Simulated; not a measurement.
# Cu6S5, a composed functional: a self-consistent calculation at fixed positions

Program: an electronic-structure code (development build), plane waves with its own PAW datasets. The cell is a crystal's, with a point defect. It was generated, and needn't be a real material.

## Input

Lengths are in Å, energies in eV and positions fractional. Keys for the starting density, mixing and convergence are left out.

```yaml
crystal:
  lattice:
    - [1.881848, 3.204133, -0.020644]
    - [-1.873432, 3.199273, -0.016896]
    - [-0.016151, -0.093409, 16.18068]
  atoms:
    - { symbol: Cu, position: [0.326776, 0.342049, 0.744406] }
    - { symbol: Cu, position: [0.660775, 0.684002, 0.249056] }
    - { symbol: Cu, position: [0.313922, 0.347307, 0.106366] }
    - { symbol: Cu, position: [0.685023, 0.645342, 0.606682] }
    - { symbol: Cu, position: [0.321571, 0.342318, 0.393972] }
    - { symbol: Cu, position: [0.650766, 0.694528, 0.891853] }
    - { symbol: S, position: [0.675148, 0.654557, 0.749421] }
    - { symbol: S, position: [0.993896, 1.1e-05, 0.064349] }
    - { symbol: S, position: [0.998215, 0.995938, 0.563238] }
    - { symbol: S, position: [0.012639, 0.995884, 0.435033] }
    - { symbol: S, position: [0.032429, 0.976519, 0.936744] }
kpoints:
  mp_grid: { grid: [6, 6, 2], shift: [0.5, 0.5, 0.5] }
magnetization:
  spin_polarized: false
scf:
  occupations: { method: fermi_dirac }
  lower_state_search: "off"
hamiltonian:
  pseudopotentials: { kind: paw }
  xc:
    exchange: { pbe: { weight: 1.0, kappa: 1.163, mu: 0.1593 } }
    correlation: pbe
basis:
  ecutwfc: 420
```

## Result

- Free energy: -44062.1921 eV per cell, -4005.6538 eV per atom (its zero depends on the PAW datasets)
- Energy extrapolated to zero smearing: -44062.1354 eV per cell
- Valence electrons: 144
- k-points at the start of the run: 36
- Spin: not polarised

Electrons near each atom are the smooth valence density's integral over a sphere (radii in Å: Cu 1.40, S 1.32). The spheres may overlap, only waves up to 11 Å⁻¹ are summed, and the values aren't ionic charges.

| Atom | Electrons |
|---|---|
| Cu 1 | 19.06 |
| Cu 2 | 17.95 |
| Cu 3 | 18.69 |
| Cu 4 | 18.90 |
| Cu 5 | 18.72 |
| Cu 6 | 18.89 |
| S 7 | 5.74 |
| S 8 | 5.59 |
| S 9 | 5.58 |
| S 10 | 5.59 |
| S 11 | 5.62 |

Long-wave Fourier components of the smooth valence density, as its integral over the cell times exp(-iG·r), in electrons:

| h k l | d, Å | Re | Im |
|---|---|---|---|
| 0 0 1 | 16.180 | -0.69 | 5.95 |
| 0 0 2 | 8.090 | -10.4 | -1.45 |
| 0 0 3 | 5.393 | 1.08 | -4.95 |
| 0 0 4 | 4.045 | -22.6 | 2.30 |
| 1 0 0 | 3.243 | -32.0 | 0.00 |
| 0 0 5 | 3.236 | -1.99 | 1.67 |
| 0 1 0 | 3.236 | -35.7 | 5.33 |
| 1 1 0 | 3.201 | -37.1 | -1.91 |
| 1 0 -1 | 3.184 | 7.98 | 0.64 |
| 0 1 -1 | 3.175 | 10.9 | 4.95 |
| 1 0 1 | 3.175 | -10.9 | -3.14 |
| 0 1 1 | 3.170 | -4.62 | 0.32 |
| 1 1 -1 | 3.148 | -9.46 | 0.44 |
| 1 1 1 | 3.134 | 7.80 | -0.42 |

This state isn't known to be the ground state.
